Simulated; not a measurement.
# PbAuTbSn2Mn2Co4, r2SCAN: a self-consistent calculation at fixed positions

Program: an electronic-structure code (development build), plane waves with its own PAW datasets. The cell is a stack of two films. It was generated, and needn't be a real material.

## Input

Lengths are in Å, energies in eV and positions fractional. Keys for the starting density, mixing and convergence are left out.

```yaml
crystal:
  lattice:
    - [4.546038, -0.017436, 0.013057]
    - [-2.288119, 3.878698, 0.003509]
    - [0.032978, 0.029275, 11.287105]
  atoms:
    - { symbol: Pb, position: [0.328339, 0.877057, 0.089469] }
    - { symbol: Au, position: [0.686451, 0.571052, 0.176671] }
    - { symbol: Tb, position: [0.977703, 0.143383, 0.279777] }
    - { symbol: Sn, position: [0.685186, 0.229654, 0.467978] }
    - { symbol: Sn, position: [0.366717, 0.563571, 0.740194] }
    - { symbol: Mn, position: [0.023698, 0.930308, 0.591014] }
    - { symbol: Mn, position: [0.646409, 0.199881, 0.87763] }
    - { symbol: Co, position: [0.714544, 0.242088, 0.675188] }
    - { symbol: Co, position: [0.37483, 0.59185, 0.924886] }
    - { symbol: Co, position: [0.360287, 0.538586, 0.534088] }
    - { symbol: Co, position: [0.03601, 0.907955, 0.797702] }
kpoints:
  mp_grid: { grid: [5, 5, 2], shift: [0.0, 0.0, 0.0] }
magnetization:
  spin_polarized: false
scf:
  occupations: { method: fermi_dirac, width: 0.016 }
  lower_state_search: standard
hamiltonian:
  pseudopotentials: { kind: paw }
  xc: r2scan
basis:
  ecutwfc: 500
```

## Result

- Free energy: -75437.6361 eV per cell, -6857.9669 eV per atom (its zero depends on the PAW datasets)
- Energy extrapolated to zero smearing: -75437.6250 eV per cell
- Valence electrons: 178
- k-points at the start of the run: 26
- Spin: not polarised

Electrons near each atom are the smooth valence density's integral over a sphere (radii in Å: Pb 1.40, Au 1.40, Tb 1.40, Sn 1.40, Mn 1.40, Co 1.39). The spheres may overlap, only waves up to 11 Å⁻¹ are summed, and the values aren't ionic charges.

| Atom | Electrons |
|---|---|
| Pb 1 | 12.29 |
| Au 2 | 18.13 |
| Tb 3 | 17.00 |
| Sn 4 | 12.54 |
| Sn 5 | 12.86 |
| Mn 6 | 14.42 |
| Mn 7 | 14.43 |
| Co 8 | 16.89 |
| Co 9 | 17.13 |
| Co 10 | 16.76 |
| Co 11 | 16.59 |

Long-wave Fourier components of the smooth valence density, as its integral over the cell times exp(-iG·r), in electrons:

| h k l | d, Å | Re | Im |
|---|---|---|---|
| 0 0 1 | 11.287 | -3.75 | 29.1 |
| 0 0 2 | 5.643 | -13.5 | -10.8 |
| 1 -1 0 | 3.933 | 5.89 | 9.75 |
| 1 0 0 | 3.907 | -10.8 | 5.90 |
| 0 1 0 | 3.870 | -3.88 | -5.58 |
| 0 0 3 | 3.762 | -26.0 | 21.5 |
| 1 -1 1 | 3.717 | -4.44 | -14.8 |
| 1 -1 -1 | 3.711 | -6.60 | 3.23 |
| 1 0 1 | 3.700 | -3.76 | -13.4 |
| 1 0 -1 | 3.683 | -23.7 | -0.59 |
| 0 1 1 | 3.667 | -3.70 | 21.1 |
| 0 1 -1 | 3.655 | -1.27 | 16.6 |
| 1 -1 2 | 3.230 | -29.6 | 3.55 |
| 1 0 2 | 3.224 | -21.6 | -17.9 |

This state isn't known to be the ground state.
